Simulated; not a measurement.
# Ni2C2O6, PBE: a self-consistent calculation at fixed positions

Program: an electronic-structure code (development build), plane waves with its own PAW datasets. The cell is a known structure type with other elements put in, at an estimated volume. It was generated, and needn't be a real material.

## Input

Lengths are in Å, energies in eV and positions fractional. Keys for the starting density, mixing and convergence are left out.

```yaml
crystal:
  lattice:
    - [4.758207, 0.0, 0.0]
    - [-2.379104, 4.120731, 0.0]
    - [0.0, -2.747151, 5.119339]
  atoms:
    - { symbol: Ni, position: [0.0, 0.0, 0.0] }
    - { symbol: Ni, position: [0.5, 0.0, 0.5] }
    - { symbol: C, position: [0.25, 0.5, 0.75] }
    - { symbol: C, position: [0.75, 0.5, 0.25] }
    - { symbol: O, position: [0.5181, 0.5, 0.75] }
    - { symbol: O, position: [0.25, 0.7681, 0.75] }
    - { symbol: O, position: [0.9819, 0.2319, 0.75] }
    - { symbol: O, position: [0.4819, 0.5, 0.25] }
    - { symbol: O, position: [0.75, 0.2319, 0.25] }
    - { symbol: O, position: [0.0181, 0.7681, 0.25] }
kpoints:
  mp_grid: { grid: [5, 5, 4], shift: [0.0, 0.0, 0.5] }
magnetization:
  spin_polarized: false
scf:
  occupations: { method: fermi_dirac, width: 0.0115 }
  lower_state_search: "off"
hamiltonian:
  pseudopotentials: { kind: paw }
  xc: pbe
basis:
  ecutwfc: 420
```

## Result

- Free energy: -15580.1608 eV per cell, -1558.0161 eV per atom (its zero depends on the PAW datasets)
- Energy extrapolated to zero smearing: -15580.1580 eV per cell
- Valence electrons: 80
- k-points at the start of the run: 30
- Spin: not polarised

Electrons near each atom are the smooth valence density's integral over a sphere (radii in Å: Ni 1.38, C 1.06, O 0.95). The spheres may overlap, only waves up to 11 Å⁻¹ are summed, and the values aren't ionic charges.

| Atom | Electrons |
|---|---|
| Ni 1 | 17.21 |
| Ni 2 | 17.21 |
| C 3 | 6.08 |
| C 4 | 6.08 |
| O 5 | 5.93 |
| O 6 | 5.93 |
| O 7 | 5.93 |
| O 8 | 5.93 |
| O 9 | 5.93 |
| O 10 | 5.93 |

Long-wave Fourier components of the smooth valence density, as its integral over the cell times exp(-iG·r), in electrons:

| h k l | d, Å | Re | Im |
|---|---|---|---|
| 1 0 -1 | 3.631 | 16.8 | 0.00 |
| 1 -1 1 | 3.631 | 16.8 | 0.00 |
| 0 1 0 | 3.631 | 16.8 | 0.00 |
| 0 1 -2 | 2.809 | 36.4 | 0.00 |
| 1 -1 -1 | 2.809 | 36.4 | 0.00 |
| 1 0 1 | 2.809 | 36.4 | 0.00 |
| 0 0 2 | 2.560 | -2.14 | 0.00 |
| 1 1 -1 | 2.379 | 17.9 | 0.00 |
| 1 -2 1 | 2.379 | 17.9 | 0.00 |
| 2 -1 0 | 2.379 | 17.9 | 0.00 |
| 1 1 0 | 2.158 | 14.7 | 0.00 |
| 1 1 -2 | 2.158 | -14.7 | 0.00 |
| 1 -2 0 | 2.158 | -14.7 | 0.00 |
| 1 -2 2 | 2.158 | 14.7 | 0.00 |

This state isn't known to be the ground state.
